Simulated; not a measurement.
# Zn3Sc3HgO2K2, r2SCAN: a self-consistent calculation at fixed positions

Program: an electronic-structure code (development build), plane waves with its own PAW datasets. The cell is a stack of two films. It was generated, and needn't be a real material.

## Input

Lengths are in Å, energies in eV and positions fractional. Keys for the starting density, mixing and convergence are left out.

```yaml
crystal:
  lattice:
    - [3.586443, -0.010356, 0.015555]
    - [0.012333, -4.283663, -0.00709]
    - [0.062163, 0.023795, 14.226816]
  atoms:
    - { symbol: Zn, position: [0.346411, 0.78932, 0.081658] }
    - { symbol: Zn, position: [0.363951, 0.360765, 0.250242] }
    - { symbol: Zn, position: [0.380149, 0.802318, 0.402513] }
    - { symbol: Sc, position: [0.855543, 0.323639, 0.08206] }
    - { symbol: Sc, position: [0.843615, 0.816131, 0.250954] }
    - { symbol: Sc, position: [0.854093, 0.301529, 0.408732] }
    - { symbol: Hg, position: [0.375424, 0.958388, 0.580241] }
    - { symbol: O, position: [0.864957, 0.456042, 0.912566] }
    - { symbol: O, position: [0.413996, 0.921646, 0.706112] }
    - { symbol: K, position: [0.870492, 0.42237, 0.729917] }
    - { symbol: K, position: [0.35246, 0.936133, 0.880614] }
kpoints:
  mp_grid: { grid: [5, 4, 2], shift: [0.0, 0.5, 0.0] }
magnetization:
  spin_polarized: false
scf:
  occupations: { method: fermi_dirac }
  lower_state_search: "off"
hamiltonian:
  pseudopotentials: { kind: paw }
  xc: r2scan
basis:
  ecutwfc: 500
```

## Result

- Free energy: -34449.3180 eV per cell, -3131.7562 eV per atom (its zero depends on the PAW datasets)
- Energy extrapolated to zero smearing: -34449.2439 eV per cell
- Valence electrons: 119
- k-points at the start of the run: 20
- Spin: not polarised

Electrons near each atom are the smooth valence density's integral over a sphere (radii in Å: Zn 1.40, Sc 1.40, Hg 1.40, O 0.95, K 1.40). The spheres may overlap, only waves up to 11 Å⁻¹ are summed, and the values aren't ionic charges.

| Atom | Electrons |
|---|---|
| Zn 1 | 11.28 |
| Zn 2 | 11.46 |
| Zn 3 | 11.50 |
| Sc 4 | 9.42 |
| Sc 5 | 9.58 |
| Sc 6 | 9.44 |
| Hg 7 | 19.06 |
| O 8 | 5.48 |
| O 9 | 5.76 |
| K 10 | 7.89 |
| K 11 | 7.90 |

Long-wave Fourier components of the smooth valence density, as its integral over the cell times exp(-iG·r), in electrons:

| h k l | d, Å | Re | Im |
|---|---|---|---|
| 0 0 1 | 14.226 | -7.47 | -13.2 |
| 0 0 2 | 7.113 | -2.06 | -5.52 |
| 0 0 3 | 4.742 | 5.51 | -1.14 |
| 0 1 0 | 4.284 | 11.3 | 8.63 |
| 0 1 -1 | 4.106 | -15.1 | -13.0 |
| 0 1 1 | 4.098 | -15.3 | 8.13 |
| 0 1 -2 | 3.675 | 6.87 | 14.4 |
| 0 1 2 | 3.664 | 12.2 | -5.90 |
| 1 0 0 | 3.586 | -15.9 | -12.8 |
| 0 0 4 | 3.557 | -10.7 | -3.94 |
| 1 0 1 | 3.485 | 12.5 | 5.82 |
| 1 0 -1 | 3.470 | 9.02 | 8.92 |
| 1 0 2 | 3.214 | -10.8 | 1.83 |
| 1 0 -2 | 3.191 | 5.06 | -12.3 |

This state isn't known to be the ground state.
